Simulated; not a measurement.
# Bi2As2F8, r2SCAN: a self-consistent calculation at fixed positions

Program: an electronic-structure code (development build), plane waves with its own PAW datasets. The cell is a known structure type with other elements put in, at an estimated volume. It was generated, and needn't be a real material.

## Input

Lengths are in Å, energies in eV and positions fractional. Keys for the starting density, mixing and convergence are left out.

```yaml
crystal:
  lattice:
    - [0.0, 5.363894, 0.0]
    - [5.363894, 0.0, 0.0]
    - [2.681947, 2.681947, -6.176925]
  atoms:
    - { symbol: Bi, position: [0.5, 0.5, 0.0] }
    - { symbol: Bi, position: [0.25, 0.75, 0.5] }
    - { symbol: As, position: [0.0, 0.0, 0.0] }
    - { symbol: As, position: [0.75, 0.25, 0.5] }
    - { symbol: F, position: [0.229, 0.293, 0.84] }
    - { symbol: F, position: [0.043, 0.181, 0.34] }
    - { symbol: F, position: [0.931, 0.867, 0.84] }
    - { symbol: F, position: [0.617, 0.479, 0.34] }
    - { symbol: F, position: [0.521, 0.957, 0.66] }
    - { symbol: F, position: [0.707, 0.069, 0.16] }
    - { symbol: F, position: [0.819, 0.383, 0.66] }
    - { symbol: F, position: [0.133, 0.771, 0.16] }
kpoints:
  mp_grid: { grid: [4, 4, 3], shift: [0.5, 0.5, 0.0] }
magnetization:
  spin_polarized: false
scf:
  occupations: { method: fermi_dirac }
  lower_state_search: "off"
hamiltonian:
  pseudopotentials: { kind: paw }
  xc: r2scan
basis:
  ecutwfc: 500
```

## Result

- Free energy: -41016.4345 eV per cell, -3418.0362 eV per atom (its zero depends on the PAW datasets)
- Energy extrapolated to zero smearing: -41016.3573 eV per cell
- Valence electrons: 116
- k-points at the start of the run: 24
- Spin: not polarised

Electrons near each atom are the smooth valence density's integral over a sphere (radii in Å: Bi 1.40, As 1.40, F 0.96). The spheres may overlap, only waves up to 11 Å⁻¹ are summed, and the values aren't ionic charges.

| Atom | Electrons |
|---|---|
| Bi 1 | 12.67 |
| Bi 2 | 12.67 |
| As 3 | 16.58 |
| As 4 | 16.58 |
| F 5 | 6.83 |
| F 6 | 6.83 |
| F 7 | 6.83 |
| F 8 | 6.83 |
| F 9 | 6.83 |
| F 10 | 6.83 |
| F 11 | 6.83 |
| F 12 | 6.83 |

Long-wave Fourier components of the smooth valence density, as its integral over the cell times exp(-iG·r), in electrons:

| h k l | d, Å | Re | Im |
|---|---|---|---|
| 0 1 0 | 4.920 | 7.89 | -7.89 |
| 0 1 1 | 4.920 | 7.89 | 7.89 |
| 1 0 0 | 4.920 | 7.89 | 7.89 |
| 1 0 1 | 4.920 | 7.89 | -7.89 |
| 0 1 2 | 3.266 | 6.49 | -6.49 |
| 0 1 -1 | 3.266 | 6.49 | 6.49 |
| 1 0 2 | 3.266 | 6.49 | 6.49 |
| 1 0 -1 | 3.266 | 6.49 | -6.49 |
| 1 1 0 | 3.232 | 40.8 | 0.00 |
| 1 1 2 | 3.232 | 40.8 | 0.00 |
| 1 -1 1 | 3.232 | 40.8 | 0.00 |
| 1 -1 -1 | 3.232 | 40.8 | 0.00 |
| 0 0 2 | 3.088 | 17.5 | 0.00 |
| 0 2 1 | 2.682 | 7.93 | 0.00 |

This state isn't known to be the ground state.
